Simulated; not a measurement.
# Ba2C2O6Ga, r2SCAN: a self-consistent calculation at fixed positions

Program: an electronic-structure code (development build), plane waves with its own PAW datasets. The cell is disordered. It was generated, and needn't be a real material.

## Input

Lengths are in Å, energies in eV and positions fractional. Keys for the starting density, mixing and convergence are left out.

```yaml
crystal:
  lattice:
    - [5.06552, -0.396996, -0.130482]
    - [-0.314995, 5.461146, -1.045368]
    - [-0.13414, -0.601403, 5.582245]
  atoms:
    - { symbol: Ba, position: [0.244749, 0.320562, 0.607167] }
    - { symbol: Ba, position: [0.780456, 0.475583, 0.103546] }
    - { symbol: C, position: [0.988857, 0.752866, 0.580126] }
    - { symbol: C, position: [0.868042, 0.976541, 0.947529] }
    - { symbol: O, position: [0.339691, 0.826653, 0.682787] }
    - { symbol: O, position: [0.669943, 0.945194, 0.662695] }
    - { symbol: O, position: [0.420882, 0.778817, 0.042978] }
    - { symbol: O, position: [0.079103, 0.933488, 0.194355] }
    - { symbol: O, position: [0.110591, 0.760405, 0.888805] }
    - { symbol: O, position: [0.335592, 0.845508, 0.352678] }
    - { symbol: Ga, position: [0.714558, 0.033271, 0.325785] }
kpoints:
  mp_grid: { grid: [4, 4, 4], shift: [0.0, 0.5, 0.5] }
magnetization:
  spin_polarized: false
scf:
  occupations: { method: fermi_dirac, width: 0.0254 }
  lower_state_search: "off"
hamiltonian:
  pseudopotentials: { kind: paw }
  xc: r2scan
basis:
  ecutwfc: 500
```

## Result

- Free energy: -19607.9818 eV per cell, -1782.5438 eV per atom (its zero depends on the PAW datasets)
- Energy extrapolated to zero smearing: -19607.9765 eV per cell
- Valence electrons: 77
- k-points at the start of the run: 32
- Spin: not polarised

Electrons near each atom are the smooth valence density's integral over a sphere (radii in Å: Ba 1.40, C 1.06, O 0.95, Ga 1.40). The spheres may overlap, only waves up to 11 Å⁻¹ are summed, and the values aren't ionic charges.

| Atom | Electrons |
|---|---|
| Ba 1 | 7.43 |
| Ba 2 | 7.47 |
| C 3 | 3.33 |
| C 4 | 3.45 |
| O 5 | 5.52 |
| O 6 | 5.53 |
| O 7 | 5.54 |
| O 8 | 5.64 |
| O 9 | 5.61 |
| O 10 | 5.51 |
| Ga 11 | 12.36 |

Long-wave Fourier components of the smooth valence density, as its integral over the cell times exp(-iG·r), in electrons:

| h k l | d, Å | Re | Im |
|---|---|---|---|
| 0 0 1 | 5.356 | -1.99 | -5.15 |
| 0 1 0 | 5.272 | 21.9 | 18.4 |
| 1 0 0 | 5.024 | 0.36 | 0.56 |
| 0 1 -1 | 4.485 | -3.97 | 13.5 |
| 1 -1 0 | 3.936 | -13.0 | 6.84 |
| 1 0 -1 | 3.825 | -5.14 | 1.01 |
| 1 0 1 | 3.522 | 14.1 | 1.20 |
| 1 -1 1 | 3.442 | 0.71 | -5.06 |
| 1 1 0 | 3.397 | 7.40 | 4.83 |
| 0 1 1 | 3.298 | -9.07 | -1.31 |
| 1 1 -1 | 3.257 | 11.8 | -1.47 |
| 1 -1 -1 | 2.957 | 0.53 | -8.86 |
| 0 1 -2 | 2.740 | -10.1 | -6.12 |
| 0 2 -1 | 2.706 | 1.32 | 10.9 |

This state isn't known to be the ground state.
